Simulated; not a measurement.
# SrHSnGe, PBE: a self-consistent calculation at fixed positions

Program: an electronic-structure code (development build), plane waves with its own PAW datasets. The cell is a known structure type with other elements put in, then strained and with its atoms displaced. It was generated, and needn't be a real material.

## Input

Lengths are in Å, energies in eV and positions fractional. Keys for the starting density, mixing and convergence are left out.

```yaml
crystal:
  lattice:
    - [4.291363, 0.00016, -0.001609]
    - [-2.145543, 3.719679, 0.001406]
    - [-0.001893, 0.000817, 5.051919]
  atoms:
    - { symbol: Sr, position: [0.963046, 0.014962, 0.005879] }
    - { symbol: H, position: [0.700939, 0.349941, 0.876344] }
    - { symbol: Sn, position: [0.350619, 0.670624, 0.433422] }
    - { symbol: Ge, position: [0.711786, 0.337642, 0.570296] }
kpoints:
  mp_grid: { grid: [5, 5, 4], shift: [0.0, 0.0, 0.5] }
magnetization:
  spin_polarized: false
scf:
  occupations: { method: fermi_dirac }
  lower_state_search: "off"
hamiltonian:
  pseudopotentials: { kind: paw }
  xc: pbe
basis:
  ecutwfc: 420
```

## Result

- Free energy: -13879.4929 eV per cell, -3469.8732 eV per atom (its zero depends on the PAW datasets)
- Energy extrapolated to zero smearing: -13879.4638 eV per cell
- Valence electrons: 39
- k-points at the start of the run: 50
- Spin: not polarised

Electrons near each atom are the smooth valence density's integral over a sphere (radii in Å: Sr 1.40, H 0.66, Sn 1.40, Ge 1.40). The spheres may overlap, only waves up to 11 Å⁻¹ are summed, and the values aren't ionic charges.

| Atom | Electrons |
|---|---|
| Sr 1 | 8.09 |
| H 2 | 0.73 |
| Sn 3 | 12.54 |
| Ge 4 | 13.36 |

Long-wave Fourier components of the smooth valence density, as its integral over the cell times exp(-iG·r), in electrons:

| h k l | d, Å | Re | Im |
|---|---|---|---|
| 0 0 1 | 5.052 | -13.4 | 0.87 |
| 0 1 0 | 3.720 | -5.01 | -1.88 |
| 1 0 0 | 3.717 | -2.91 | 4.78 |
| 1 -1 0 | 3.717 | -6.73 | 2.31 |
| 0 1 1 | 2.996 | 19.2 | -0.89 |
| 1 -1 -1 | 2.995 | 6.97 | 2.52 |
| 0 1 -1 | 2.995 | 5.57 | 1.10 |
| 1 0 -1 | 2.995 | 17.9 | -1.69 |
| 1 0 1 | 2.993 | 3.65 | -0.27 |
| 1 -1 1 | 2.993 | 19.7 | -1.34 |
| 0 0 2 | 2.526 | 13.8 | -1.32 |
| 1 1 0 | 2.147 | 16.2 | -2.91 |
| 1 -2 0 | 2.147 | 16.2 | -0.99 |
| 2 -1 0 | 2.146 | 15.0 | -3.79 |

This state isn't known to be the ground state.
